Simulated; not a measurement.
# Nd4F4S4, r2SCAN: a self-consistent calculation at fixed positions

Program: an electronic-structure code (development build), plane waves with its own PAW datasets. The cell is a slab in vacuum. It was generated, and needn't be a real material.

## Input

Lengths are in Å, energies in eV and positions fractional. Keys for the starting density, mixing and convergence are left out.

```yaml
crystal:
  lattice:
    - [4.223522, 0.0, 0.0]
    - [0.124653, 7.145548, 0.0]
    - [0.0, 0.0, 23.41335543]
  atoms:
    - { symbol: Nd, position: [0.306058, 0.787173, 0.46233423] }
    - { symbol: Nd, position: [0.285622, 0.7959, 0.61579021] }
    - { symbol: Nd, position: [0.726519, 0.244885, 0.39044267] }
    - { symbol: Nd, position: [0.767316, 0.276285, 0.54290872] }
    - { symbol: F, position: [0.731257, 0.99172, 0.4754353] }
    - { symbol: F, position: [0.75705, 0.043471, 0.63695934] }
    - { symbol: F, position: [0.302621, 0.986943, 0.37066683] }
    - { symbol: F, position: [0.237415, 0.995562, 0.54830656] }
    - { symbol: S, position: [0.350805, 0.332785, 0.45750172] }
    - { symbol: S, position: [0.255551, 0.363407, 0.62613142] }
    - { symbol: S, position: [0.725483, 0.64208, 0.36304066] }
    - { symbol: S, position: [0.749385, 0.660984, 0.53630393] }
kpoints:
  mp_grid: { grid: [4, 3, 1], shift: [0.5, 0.5, 0.0] }
magnetization:
  spin_polarized: false
scf:
  occupations: { method: fermi_dirac, width: 0.0528 }
  lower_state_search: standard
hamiltonian:
  pseudopotentials: { kind: paw }
  xc: r2scan
efield:
  axis: 3
  dipole_correction: true
basis:
  ecutwfc: 500
```

## Result

- Free energy: -36250.7389 eV per cell, -3020.8949 eV per atom (its zero depends on the PAW datasets)
- Energy extrapolated to zero smearing: -36250.4283 eV per cell
- Valence electrons: 108
- k-points at the start of the run: 6
- Spin: not polarised

Electrons near each atom are the smooth valence density's integral over a sphere (radii in Å: Nd 1.40, F 0.96, S 1.32). The spheres may overlap, only waves up to 11 Å⁻¹ are summed, and the values aren't ionic charges.

| Atom | Electrons |
|---|---|
| Nd 1 | 11.36 |
| Nd 2 | 11.43 |
| Nd 3 | 11.57 |
| Nd 4 | 11.39 |
| F 5 | 6.74 |
| F 6 | 6.66 |
| F 7 | 6.67 |
| F 8 | 6.76 |
| S 9 | 5.60 |
| S 10 | 5.20 |
| S 11 | 5.11 |
| S 12 | 5.46 |

Long-wave Fourier components of the smooth valence density, as the integral over the cell of the density times exp(-iG·r), in electrons:

| h k l | d, Å | Re | Im |
|---|---|---|---|
| 0 0 1 | 23.413 | -90.0 | 1.57 |
| 0 0 2 | 11.707 | 46.9 | -2.39 |
| 0 0 3 | 7.804 | -3.50 | 2.15 |
| 0 1 0 | 7.146 | 18.8 | -1.40 |
| 0 1 1 | 6.834 | -18.5 | 3.12 |
| 0 1 -1 | 6.834 | -12.6 | -0.76 |
| 0 1 2 | 6.099 | 12.1 | -2.48 |
| 0 1 -2 | 6.099 | 2.99 | 1.68 |
| 0 0 4 | 5.853 | -18.9 | -1.22 |
| 0 1 3 | 5.270 | -2.77 | -0.85 |
| 0 1 -3 | 5.270 | 3.75 | -1.29 |
| 0 0 5 | 4.683 | 15.7 | 0.42 |
| 0 1 4 | 4.528 | -5.87 | 5.03 |
| 0 1 -4 | 4.528 | -2.40 | 0.69 |

This state isn't known to be the ground state. Spin polarisation was switched off, and a magnetic state may lie much lower.
